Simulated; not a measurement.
# F6Cs2KCr, r2SCAN: a self-consistent calculation at fixed positions

Program: an electronic-structure code (development build), plane waves with its own PAW datasets. The cell is a known structure type with other elements put in, at an estimated volume. It was generated, and needn't be a real material.

## Input

Lengths are in Å, energies in eV and positions fractional. Keys for the starting density, mixing and convergence are left out.

```yaml
crystal:
  lattice:
    - [0.0, 4.506971, 4.506971]
    - [4.506971, 0.0, 4.506971]
    - [4.506971, 4.506971, 0.0]
  atoms:
    - { symbol: F, position: [0.78, 0.22, 0.22] }
    - { symbol: F, position: [0.22, 0.78, 0.22] }
    - { symbol: F, position: [0.22, 0.78, 0.78] }
    - { symbol: F, position: [0.78, 0.22, 0.78] }
    - { symbol: F, position: [0.22, 0.22, 0.78] }
    - { symbol: F, position: [0.78, 0.78, 0.22] }
    - { symbol: Cs, position: [0.25, 0.25, 0.25] }
    - { symbol: Cs, position: [0.75, 0.75, 0.75] }
    - { symbol: K, position: [0.5, 0.5, 0.5] }
    - { symbol: Cr, position: [0.0, 0.0, 0.0] }
kpoints:
  mp_grid: { grid: [4, 4, 4], shift: [0.0, 0.0, 0.0] }
magnetization:
  spin_polarized: false
scf:
  occupations: { method: fermi_dirac }
  lower_state_search: "off"
hamiltonian:
  pseudopotentials: { kind: paw }
  xc: r2scan
basis:
  ecutwfc: 500
```

## Result

- Free energy: -21166.7014 eV per cell, -2116.6701 eV per atom (its zero depends on the PAW datasets)
- Energy extrapolated to zero smearing: -21166.4947 eV per cell
- Valence electrons: 83
- k-points at the start of the run: 8
- Spin: not polarised

Electrons near each atom are the smooth valence density's integral over a sphere (radii in Å: F 0.96, Cs 1.40, K 1.40, Cr 1.40). The spheres may overlap, only waves up to 11 Å⁻¹ are summed, and the values aren't ionic charges.

| Atom | Electrons |
|---|---|
| F 1 | 6.72 |
| F 2 | 6.72 |
| F 3 | 6.72 |
| F 4 | 6.72 |
| F 5 | 6.72 |
| F 6 | 6.72 |
| Cs 7 | 6.69 |
| Cs 8 | 6.69 |
| K 9 | 7.92 |
| Cr 10 | 13.69 |

Long-wave Fourier components of the smooth valence density, as its integral over the cell times exp(-iG·r), in electrons:

| h k l | d, Å | Re | Im |
|---|---|---|---|
| 0 1 0 | 5.204 | 12.0 | 0.00 |
| 1 0 0 | 5.204 | 12.0 | 0.00 |
| 1 1 1 | 5.204 | 12.0 | 0.00 |
| 0 0 1 | 5.204 | 12.0 | 0.00 |
| 0 1 1 | 4.507 | 20.9 | 0.00 |
| 1 0 1 | 4.507 | 20.9 | 0.00 |
| 1 1 0 | 4.507 | 20.9 | 0.00 |
| 1 2 1 | 3.187 | 11.7 | 0.00 |
| 1 -1 0 | 3.187 | 11.7 | 0.00 |
| 2 1 1 | 3.187 | 11.7 | 0.00 |
| 0 1 -1 | 3.187 | 11.7 | 0.00 |
| 1 0 -1 | 3.187 | 11.7 | 0.00 |
| 1 1 2 | 3.187 | 11.7 | 0.00 |
| 0 2 1 | 2.718 | 2.31 | 0.00 |

This state isn't known to be the ground state.
